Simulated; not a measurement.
# Ag2Gd2, r2SCAN: a self-consistent calculation at fixed positions

Program: an electronic-structure code (development build), plane waves with its own PAW datasets. The cell matches entry 1509360 of the Crystallography Open Database, at 0.992 times its volume per atom.

## Input

Lengths are in Å, energies in eV and positions fractional. Keys for the starting density, mixing and convergence are left out.

```yaml
crystal:
  lattice:
    - [3.63036162, 0.0, 3.63036162]
    - [0.0, 3.63036162, 0.0]
    - [3.63036162, 0.0, -3.63036162]
  atoms:
    - { symbol: Ag, position: [0.0, 0.0, 0.0] }
    - { symbol: Ag, position: [0.5, 0.0, 0.5] }
    - { symbol: Gd, position: [0.0, 0.5, 0.5], spin: 7.0 }
    - { symbol: Gd, position: [0.5, 0.5, 0.0], spin: -7.0 }
kpoints:
  mp_grid: { grid: [4, 5, 4], shift: [0.0, 0.0, 0.0] }
magnetization:
  spin_polarized: true
scf:
  occupations: { method: fermi_dirac }
hamiltonian:
  pseudopotentials: { kind: paw }
  xc: r2scan
basis:
  ecutwfc: 500
```

## Result

- Free energy: -33901.4801 eV per cell, -8475.3700 eV per atom (its zero depends on the PAW datasets)
- Energy extrapolated to zero smearing: -33901.4408 eV per cell
- Valence electrons: 74
- k-points at the start of the run: 18
- Spin: collinear
- Total spin moment of the cell: about 0.0 μB

Electrons near each atom are the smooth valence density's integral over a sphere (radii in Å: Ag 1.40, Gd 1.40). The spheres may overlap, only waves up to 11 Å⁻¹ are summed, and the values aren't ionic charges. The spin moments are the program's own, from other spheres that don't overlap.

| Atom | Electrons | Spin moment, μB |
|---|---|---|
| Ag 1 | 18.16 | 0.00 |
| Ag 2 | 18.16 | 0.00 |
| Gd 3 | 15.66 | 7.24 |
| Gd 4 | 15.66 | -7.24 |

Long-wave Fourier components of the smooth valence density, as its integral over the cell times exp(-iG·r), in electrons:

| h k l | d, Å | Re | Im |
|---|---|---|---|
| 0 1 0 | 3.630 | 4.68 | 0.00 |
| 1 0 1 | 3.630 | 4.67 | 0.00 |
| 1 0 -1 | 3.630 | 4.67 | 0.00 |
| 0 0 2 | 2.567 | 40.0 | 0.00 |
| 1 1 1 | 2.567 | 40.0 | 0.00 |
| 1 1 -1 | 2.567 | 40.0 | 0.00 |
| 1 -1 1 | 2.567 | 40.0 | 0.00 |
| 1 -1 -1 | 2.567 | 40.0 | 0.00 |
| 2 0 0 | 2.567 | 40.0 | 0.00 |
| 0 1 2 | 2.096 | 3.44 | 0.00 |
| 0 1 -2 | 2.096 | 3.44 | 0.00 |
| 2 1 0 | 2.096 | 3.44 | 0.00 |
| 2 -1 0 | 2.096 | 3.44 | 0.00 |
| 0 2 0 | 1.815 | 25.4 | 0.00 |

This state isn't known to be the ground state.
